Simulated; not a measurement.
# Cd2Hg2O4, a composed functional: a self-consistent calculation at fixed positions

Program: an electronic-structure code (development build), plane waves with its own PAW datasets. The cell is a known structure type with other elements put in, at an estimated volume, with no exact symmetry. It was generated, and needn't be a real material.

## Input

Lengths are in Å, energies in eV and positions fractional. Keys for the starting density, mixing and convergence are left out.

```yaml
crystal:
  lattice:
    - [2.93300602, 5.12466589, 0.01657755]
    - [2.95807942, -1.72258674, 0.01160287]
    - [0.1031296, -0.00470164, -6.00853313]
  atoms:
    - { symbol: Cd, position: [0.026879, 0.01955, 0.977162] }
    - { symbol: Cd, position: [0.489731, 0.521938, 0.026229] }
    - { symbol: Hg, position: [0.216301, 0.780045, 0.493721] }
    - { symbol: Hg, position: [0.714447, 0.217766, 0.535154] }
    - { symbol: O, position: [0.203016, 0.412483, 0.2133] }
    - { symbol: O, position: [0.657196, 0.035875, 0.219558] }
    - { symbol: O, position: [0.39907, 0.036391, 0.831408] }
    - { symbol: O, position: [0.818272, 0.570724, 0.845399] }
kpoints:
  mp_grid: { grid: [3, 5, 3], shift: [0.0, 0.0, 0.0] }
magnetization:
  spin_polarized: false
scf:
  occupations: { method: fermi_dirac }
  lower_state_search: "off"
hamiltonian:
  pseudopotentials: { kind: paw }
  xc:
    exchange: { pbe: { weight: 1.0, kappa: 0.778, mu: 0.1486 } }
    correlation: lda
basis:
  ecutwfc: 420
```

## Result

- Free energy: -46351.4139 eV per cell, -5793.9267 eV per atom (its zero depends on the PAW datasets)
- Energy extrapolated to zero smearing: -46351.3951 eV per cell
- Valence electrons: 104
- k-points at the start of the run: 23
- Spin: not polarised

Electrons near each atom are the smooth valence density's integral over a sphere (radii in Å: Cd 1.40, Hg 1.40, O 0.95). The spheres may overlap, only waves up to 11 Å⁻¹ are summed, and the values aren't ionic charges.

| Atom | Electrons |
|---|---|
| Cd 1 | 18.71 |
| Cd 2 | 19.05 |
| Hg 3 | 18.48 |
| Hg 4 | 18.56 |
| O 5 | 5.62 |
| O 6 | 5.58 |
| O 7 | 5.57 |
| O 8 | 5.57 |

Long-wave Fourier components of the smooth valence density, as its integral over the cell times exp(-iG·r), in electrons:

| h k l | d, Å | Re | Im |
|---|---|---|---|
| 0 0 1 | 6.009 | 8.99 | 1.29 |
| 1 0 0 | 5.904 | -4.10 | -3.01 |
| 1 0 1 | 4.222 | -6.57 | 1.05 |
| 1 0 -1 | 4.201 | 4.34 | -5.89 |
| 0 1 0 | 3.423 | 6.26 | -2.35 |
| 0 0 2 | 3.005 | 37.2 | -0.60 |
| 0 1 1 | 2.989 | -5.27 | 4.20 |
| 1 -1 0 | 2.971 | -2.20 | -3.48 |
| 0 1 -1 | 2.959 | -4.57 | -4.69 |
| 2 0 0 | 2.952 | -3.53 | -12.0 |
| 1 1 0 | 2.951 | 37.2 | 3.00 |
| 1 0 2 | 2.683 | 6.35 | 4.25 |
| 1 0 -2 | 2.672 | -1.74 | -11.4 |
| 1 -1 -1 | 2.671 | 30.8 | 6.78 |

This state isn't known to be the ground state.
